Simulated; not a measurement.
# Rh4Si4, r2SCAN0: a self-consistent calculation at fixed positions

Program: an electronic-structure code (development build), plane waves with its own PAW datasets. The cell is strained, with displaced atoms. It was generated, and needn't be a real material.

## Input

Lengths are in Å, energies in eV and positions fractional. Keys for the starting density, mixing and convergence are left out.

```yaml
crystal:
  lattice:
    - [4.620714, 0.033985, 0.048722]
    - [0.033836, 4.547696, 0.089364]
    - [2.236889, 0.113452, 4.831106]
  atoms:
    - { symbol: Rh, position: [0.194418, 0.849014, 0.095792] }
    - { symbol: Rh, position: [0.300014, 0.361978, 0.400472] }
    - { symbol: Rh, position: [0.789766, 0.152379, 0.899804] }
    - { symbol: Rh, position: [0.703039, 0.642215, 0.608342] }
    - { symbol: Si, position: [0.190609, 0.867068, 0.60673] }
    - { symbol: Si, position: [0.29828, 0.365516, 0.894732] }
    - { symbol: Si, position: [0.803954, 0.134974, 0.390439] }
    - { symbol: Si, position: [0.705064, 0.631417, 0.104419] }
kpoints:
  mp_grid: { grid: [3, 2, 2], shift: [0, 0, 0] }
magnetization:
  spin_polarized: false
scf:
  occupations: { method: fermi_dirac }
hamiltonian:
  pseudopotentials: { kind: paw }
  xc: r2scan0
basis:
  ecutwfc: 500
```

## Result

The hybrid ran on the mesh above. Its free energy and density were then corrected to a 4×4×4 mesh, by adding the change that an r2SCAN run showed between the two meshes.

- Free energy: -28217.6240 eV per cell, -3527.2030 eV per atom (its zero depends on the PAW datasets)
- Valence electrons: 84
- k-points at the start of the run: 8
- Spin: not polarised

Electrons near each atom are the smooth valence density's integral over a sphere (radii in Å: Rh 1.40, Si 1.40). The spheres may overlap, only waves up to 11 Å⁻¹ are summed, and the values aren't ionic charges.

| Atom | Electrons |
|---|---|
| Rh 1 | 16.84 |
| Rh 2 | 16.85 |
| Rh 3 | 16.85 |
| Rh 4 | 16.86 |
| Si 5 | 3.87 |
| Si 6 | 3.99 |
| Si 7 | 3.87 |
| Si 8 | 3.99 |

Long-wave Fourier components of the smooth valence density, as the integral over the cell of the density times exp(-iG·r), in electrons:

| h k l | d, Å | Re | Im |
|---|---|---|---|
| 0 0 1 | 4.804 | 0.70 | 0.92 |
| 0 1 0 | 4.545 | -1.61 | 0.12 |
| 1 0 0 | 4.173 | 0.10 | 0.52 |
| 1 0 1 | 4.156 | -14.5 | -0.16 |
| 0 1 1 | 3.369 | 20.1 | 0.16 |
| 0 1 -1 | 3.238 | 19.7 | 0.31 |
| 1 1 1 | 3.115 | 30.8 | -0.30 |
| 1 -1 0 | 3.079 | 8.08 | -0.73 |
| 1 1 0 | 3.068 | 9.85 | 1.26 |
| 1 -1 1 | 3.021 | -28.8 | -1.11 |
| 1 0 -1 | 2.639 | 28.6 | 0.84 |
| 1 0 2 | 2.626 | 0.80 | -2.28 |
| 0 0 2 | 2.402 | 10.5 | -0.09 |
| 1 1 2 | 2.315 | -15.9 | 1.25 |

This state isn't known to be the ground state.
